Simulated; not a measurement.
# P4V5, a composed functional: a self-consistent calculation at fixed positions

Program: an electronic-structure code (development build), plane waves with its own PAW datasets. The system is an isolated atom, molecule or cluster in a periodic box.

## Input

Lengths are in Å, energies in eV and positions fractional. Keys for the starting density, mixing and convergence are left out.

```yaml
crystal:
  lattice:
    - [14.710726, 0.0, 0.0]
    - [0.0, 14.710726, 0.0]
    - [0.0, 0.0, 14.710726]
  atoms:
    - { symbol: P, position: [0.366805988, 0.5, 0.407781903] }
    - { symbol: V, position: [0.366805988, 0.366805988, 0.5], spin: 2 }
    - { symbol: P, position: [0.5, 0.366805988, 0.592218097] }
    - { symbol: P, position: [0.633194012, 0.5, 0.407781903] }
    - { symbol: V, position: [0.5, 0.5, 0.5], spin: 2 }
    - { symbol: V, position: [0.633194012, 0.366805988, 0.5], spin: 2 }
    - { symbol: V, position: [0.366805988, 0.633194012, 0.5], spin: 2 }
    - { symbol: P, position: [0.5, 0.633194012, 0.592218097] }
    - { symbol: V, position: [0.633194012, 0.633194012, 0.5], spin: 2 }
kpoints:
  mp_grid: { grid: [1, 1, 1], shift: [0.0, 0.0, 0.0] }
magnetization:
  spin_polarized: true
scf:
  occupations: { method: gaussian, width: 0.0167 }
hamiltonian:
  pseudopotentials: { kind: paw }
  xc: { exchange: { slater: 0.85, rpw86: 0.15 }, correlation: lda }
total_charge: 1
basis:
  ecutwfc: 420
```

## Result

- Free energy: -17296.6766 eV per cell, -1921.8530 eV per atom (its zero depends on the PAW datasets)
- Energy extrapolated to zero smearing: -17296.6763 eV per cell
- Valence electrons: 84
- k-points at the start of the run: 1
- Spin: collinear
- Total spin moment of the cell: about 10.0 μB

Electrons near each atom are the smooth valence density's integral over a sphere (radii in Å: P 1.39, V 1.40). The spheres may overlap, only waves up to 11 Å⁻¹ are summed, and the values aren't ionic charges. The spin moments are the program's own, from other spheres that don't overlap.

| Atom | Electrons | Spin moment, μB |
|---|---|---|
| P 1 | 4.48 | -0.15 |
| V 2 | 11.89 | 2.09 |
| P 3 | 4.48 | -0.15 |
| P 4 | 4.48 | -0.15 |
| V 5 | 12.39 | 0.00 |
| V 6 | 11.89 | 2.09 |
| V 7 | 11.89 | 2.09 |
| P 8 | 4.48 | -0.15 |
| V 9 | 11.89 | 2.09 |

Long-wave Fourier components of the smooth valence density, as its integral over the cell times exp(-iG·r), in electrons:

| h k l | d, Å | Re | Im |
|---|---|---|---|
| 0 0 1 | 14.711 | -78.5 | 0.00 |
| 0 1 0 | 14.711 | -62.6 | 0.00 |
| 1 0 0 | 14.711 | -62.6 | 0.00 |
| 0 1 1 | 10.402 | 58.3 | 1.73 |
| 0 1 -1 | 10.402 | 58.3 | -1.73 |
| 1 0 1 | 10.402 | 58.3 | -1.73 |
| 1 0 -1 | 10.402 | 58.3 | 1.73 |
| 1 1 0 | 10.402 | 47.1 | 0.00 |
| 1 -1 0 | 10.402 | 47.1 | 0.00 |
| 1 1 1 | 8.493 | -43.9 | 0.00 |
| 1 1 -1 | 8.493 | -43.9 | 0.00 |
| 1 -1 1 | 8.493 | -43.9 | 0.00 |
| 1 -1 -1 | 8.493 | -43.9 | 0.00 |
| 0 0 2 | 7.355 | 65.3 | 0.00 |

This state isn't known to be the ground state.
